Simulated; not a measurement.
# Y2Ge2K2S8, a composed functional: a self-consistent calculation at fixed positions

Program: an electronic-structure code (development build), plane waves with its own PAW datasets. The cell is strained, with displaced atoms. It was generated, and needn't be a real material.

## Input

Lengths are in Å, energies in eV and positions fractional. Keys for the starting density, mixing and convergence are left out.

```yaml
crystal:
  lattice:
    - [6.548002, -0.057347, 0.019349]
    - [-0.059247, 6.712505, 0.044953]
    - [-2.696484, 0.079252, 8.301628]
  atoms:
    - { symbol: "Y", position: [0.236061, 0.486145, 0.543308] }
    - { symbol: "Y", position: [0.758732, 0.98442, 0.438326] }
    - { symbol: Ge, position: [0.769331, 0.508711, 0.66649] }
    - { symbol: Ge, position: [0.219861, 0.022897, 0.31606] }
    - { symbol: K, position: [0.277957, 0.505672, 0.063591] }
    - { symbol: K, position: [0.71879, 0.979264, 0.938201] }
    - { symbol: S, position: [0.570244, 0.514469, 0.838239] }
    - { symbol: S, position: [0.443343, 0.034798, 0.162863] }
    - { symbol: S, position: [0.040055, 0.750822, 0.699829] }
    - { symbol: S, position: [0.969098, 0.252205, 0.282964] }
    - { symbol: S, position: [0.989543, 0.244986, 0.713497] }
    - { symbol: S, position: [0.991301, 0.748345, 0.278774] }
    - { symbol: S, position: [0.567011, 0.581569, 0.425287] }
    - { symbol: S, position: [0.446671, 0.078121, 0.585433] }
kpoints:
  mp_grid: { grid: [3, 3, 2], shift: [0.5, 0.0, 0.0] }
magnetization:
  spin_polarized: false
scf:
  occupations: { method: fermi_dirac, width: 0.07 }
  lower_state_search: "off"
hamiltonian:
  pseudopotentials: { kind: paw }
  xc: { exchange: r2scan, correlation: pbe }
basis:
  ecutwfc: 500
```

## Result

- Free energy: -26676.0153 eV per cell, -1905.4297 eV per atom (its zero depends on the PAW datasets)
- Energy extrapolated to zero smearing: -26676.0153 eV per cell
- Valence electrons: 116
- k-points at the start of the run: 10
- Spin: not polarised

Electrons near each atom are the smooth valence density's integral over a sphere (radii in Å: Y 1.40, Ge 1.40, K 1.40, S 1.32). The spheres may overlap, only waves up to 11 Å⁻¹ are summed, and the values aren't ionic charges.

| Atom | Electrons |
|---|---|
| Y 1 | 8.67 |
| Y 2 | 8.71 |
| Ge 3 | 13.28 |
| Ge 4 | 13.14 |
| K 5 | 7.80 |
| K 6 | 7.83 |
| S 7 | 5.36 |
| S 8 | 5.39 |
| S 9 | 5.38 |
| S 10 | 5.43 |
| S 11 | 5.37 |
| S 12 | 5.36 |
| S 13 | 5.50 |
| S 14 | 5.33 |

Long-wave Fourier components of the smooth valence density, as the integral over the cell of the density times exp(-iG·r), in electrons:

| h k l | d, Å | Re | Im |
|---|---|---|---|
| 0 0 1 | 8.309 | -23.9 | -1.58 |
| 0 1 0 | 6.711 | -0.15 | -0.29 |
| 1 0 0 | 6.233 | 3.55 | 1.26 |
| 1 0 -1 | 5.933 | 14.6 | 0.23 |
| 0 1 1 | 5.256 | 0.60 | -24.0 |
| 0 1 -1 | 5.187 | 2.28 | 25.2 |
| 1 -1 0 | 4.596 | 4.51 | -0.78 |
| 1 1 0 | 4.539 | -4.08 | -0.74 |
| 1 -1 -1 | 4.494 | -3.77 | 11.3 |
| 1 1 -1 | 4.398 | 2.10 | 8.27 |
| 1 0 1 | 4.384 | -25.4 | -2.11 |
| 0 0 2 | 4.154 | -6.74 | -1.62 |
| 1 0 -2 | 4.081 | -11.7 | 1.25 |
| 1 -1 1 | 3.673 | -0.78 | 6.21 |

This state isn't known to be the ground state.
